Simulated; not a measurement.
# Hg3Ge2S8K2, a composed functional: a self-consistent calculation at fixed positions

Program: an electronic-structure code (development build), plane waves with its own PAW datasets. The cell matches entry 4114011 of the Crystallography Open Database, at 0.995 times its volume per atom.

## Input

Lengths are in Å, energies in eV and positions fractional. Keys for the starting density, mixing and convergence are left out.

```yaml
crystal:
  lattice:
    - [4.788515, 4.172657, 0.0]
    - [4.788515, -4.172657, 0.0]
    - [0.779803, 0.0, -9.61433]
  atoms:
    - { symbol: Hg, position: [0.63938, 0.36062, 0.5] }
    - { symbol: Hg, position: [0.15704, 0.84296, 0.5] }
    - { symbol: Hg, position: [0.47977, 0.52023, 0.0] }
    - { symbol: Ge, position: [0.10308, 0.42846, 0.27003] }
    - { symbol: Ge, position: [0.57154, 0.89692, 0.72997] }
    - { symbol: S, position: [0.226, 0.2706, 0.4598] }
    - { symbol: S, position: [0.7294, 0.774, 0.5402] }
    - { symbol: S, position: [0.248, 0.2766, 0.0777] }
    - { symbol: S, position: [0.7234, 0.752, 0.9223] }
    - { symbol: S, position: [0.7606, 0.3964, 0.2591] }
    - { symbol: S, position: [0.6036, 0.2394, 0.7409] }
    - { symbol: S, position: [0.1622, 0.7646, 0.2555] }
    - { symbol: S, position: [0.2354, 0.8378, 0.7445] }
    - { symbol: K, position: [0.6326, 0.936, 0.2286] }
    - { symbol: K, position: [0.064, 0.3674, 0.7714] }
kpoints:
  mp_grid: { grid: [3, 3, 2], shift: [0.5, 0.5, 0.0] }
magnetization:
  spin_polarized: false
scf:
  occupations: { method: fermi_dirac, width: 0.0176 }
  lower_state_search: "off"
hamiltonian:
  pseudopotentials: { kind: paw }
  xc: { exchange: { rpbe: 0.32, pbe: 0.68 }, correlation: vwn5 }
basis:
  ecutwfc: 420
```

## Result

- Free energy: -60895.3244 eV per cell, -4059.6883 eV per atom (its zero depends on the PAW datasets)
- Energy extrapolated to zero smearing: -60895.3244 eV per cell
- Valence electrons: 154
- k-points at the start of the run: 8
- Spin: not polarised

Electrons near each atom are the smooth valence density's integral over a sphere (radii in Å: Hg 1.40, Ge 1.40, S 1.32, K 1.40). The spheres may overlap, only waves up to 11 Å⁻¹ are summed, and the values aren't ionic charges.

| Atom | Electrons |
|---|---|
| Hg 1 | 18.63 |
| Hg 2 | 18.62 |
| Hg 3 | 18.68 |
| Ge 4 | 13.45 |
| Ge 5 | 13.45 |
| S 6 | 5.43 |
| S 7 | 5.43 |
| S 8 | 5.45 |
| S 9 | 5.45 |
| S 10 | 5.45 |
| S 11 | 5.45 |
| S 12 | 5.42 |
| S 13 | 5.42 |
| K 14 | 7.84 |
| K 15 | 7.84 |

Long-wave Fourier components of the smooth valence density, as its integral over the cell times exp(-iG·r), in electrons:

| h k l | d, Å | Re | Im |
|---|---|---|---|
| 0 0 1 | 9.614 | -22.1 | 0.00 |
| 0 1 0 | 6.283 | -19.7 | 4.18 |
| 1 0 0 | 6.283 | -19.7 | -4.18 |
| 0 1 1 | 5.392 | -24.1 | 16.4 |
| 1 0 1 | 5.392 | -24.1 | -16.4 |
| 0 1 -1 | 5.136 | -6.85 | -14.9 |
| 1 0 -1 | 5.136 | -6.85 | 14.9 |
| 0 0 2 | 4.807 | 8.26 | 0.00 |
| 1 1 0 | 4.773 | 8.79 | 0.00 |
| 1 1 1 | 4.420 | -7.02 | 0.00 |
| 1 -1 0 | 4.173 | -4.39 | -0.58 |
| 1 1 -1 | 4.144 | -20.9 | 0.00 |
| 0 1 2 | 3.920 | -14.4 | -5.39 |
| 1 0 2 | 3.920 | -14.4 | 5.39 |

This state isn't known to be the ground state.
